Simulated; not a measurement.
# Sr4Cr2N6, PBE: a self-consistent calculation at fixed positions

Program: an electronic-structure code (development build), plane waves with its own PAW datasets. The cell is disordered. It was generated, and needn't be a real material.

## Input

Lengths are in Å, energies in eV and positions fractional. Keys for the starting density, mixing and convergence are left out.

```yaml
crystal:
  lattice:
    - [6.511877, -0.110225, 0.27619]
    - [0.476843, 5.177926, 0.33913]
    - [-1.402222, 0.267457, 5.655428]
  atoms:
    - { symbol: Sr, position: [0.230988, 0.395595, 0.84753] }
    - { symbol: Sr, position: [0.936162, 0.881947, 0.351771] }
    - { symbol: Sr, position: [0.418082, 0.228615, 0.404938] }
    - { symbol: Sr, position: [0.821126, 0.043777, 0.809512] }
    - { symbol: Cr, position: [0.904889, 0.410984, 0.138117] }
    - { symbol: Cr, position: [0.372578, 0.870327, 0.054366] }
    - { symbol: "N", position: [0.186267, 0.606307, 0.200154] }
    - { symbol: "N", position: [0.526889, 0.666671, 0.824146] }
    - { symbol: "N", position: [0.745634, 0.522507, 0.738778] }
    - { symbol: "N", position: [0.539967, 0.763711, 0.533896] }
    - { symbol: "N", position: [0.805003, 0.381599, 0.468229] }
    - { symbol: "N", position: [0.610596, 0.61322, 0.300592] }
kpoints:
  mp_grid: { grid: [3, 4, 3], shift: [0.5, 0.5, 0.5] }
magnetization:
  spin_polarized: false
scf:
  occupations: { method: fermi_dirac }
  lower_state_search: "off"
hamiltonian:
  pseudopotentials: { kind: paw }
  xc: pbe
basis:
  ecutwfc: 420
```

## Result

- Free energy: -23223.8033 eV per cell, -1935.3169 eV per atom (its zero depends on the PAW datasets)
- Energy extrapolated to zero smearing: -23223.5756 eV per cell
- Valence electrons: 98
- k-points at the start of the run: 18
- Spin: not polarised

Electrons near each atom are the smooth valence density's integral over a sphere (radii in Å: Sr 1.40, Cr 1.40, N 1.02). The spheres may overlap, only waves up to 11 Å⁻¹ are summed, and the values aren't ionic charges.

| Atom | Electrons |
|---|---|
| Sr 1 | 8.27 |
| Sr 2 | 8.25 |
| Sr 3 | 8.26 |
| Sr 4 | 8.27 |
| Cr 5 | 13.31 |
| Cr 6 | 13.28 |
| N 7 | 4.72 |
| N 8 | 4.66 |
| N 9 | 4.62 |
| N 10 | 4.63 |
| N 11 | 4.67 |
| N 12 | 4.66 |

Long-wave Fourier components of the smooth valence density, as its integral over the cell times exp(-iG·r), in electrons:

| h k l | d, Å | Re | Im |
|---|---|---|---|
| 1 0 0 | 6.357 | -2.70 | 5.89 |
| 0 0 1 | 5.684 | 8.93 | -10.7 |
| 0 1 0 | 5.167 | -10.4 | 4.91 |
| 1 0 -1 | 4.757 | 7.00 | -4.82 |
| 1 1 0 | 4.215 | -2.47 | -16.5 |
| 0 1 1 | 4.039 | 1.47 | 6.61 |
| 1 0 1 | 3.857 | 0.13 | -16.5 |
| 1 -1 0 | 3.832 | -9.10 | 6.54 |
| 0 1 -1 | 3.639 | -3.23 | 0.76 |
| 1 -1 -1 | 3.526 | -5.82 | -2.13 |
| 1 1 -1 | 3.474 | 2.99 | -12.8 |
| 1 1 1 | 3.303 | -5.30 | -8.65 |
| 2 0 0 | 3.179 | -0.32 | 22.7 |
| 2 0 -1 | 3.058 | -14.0 | 20.0 |

This state isn't known to be the ground state.
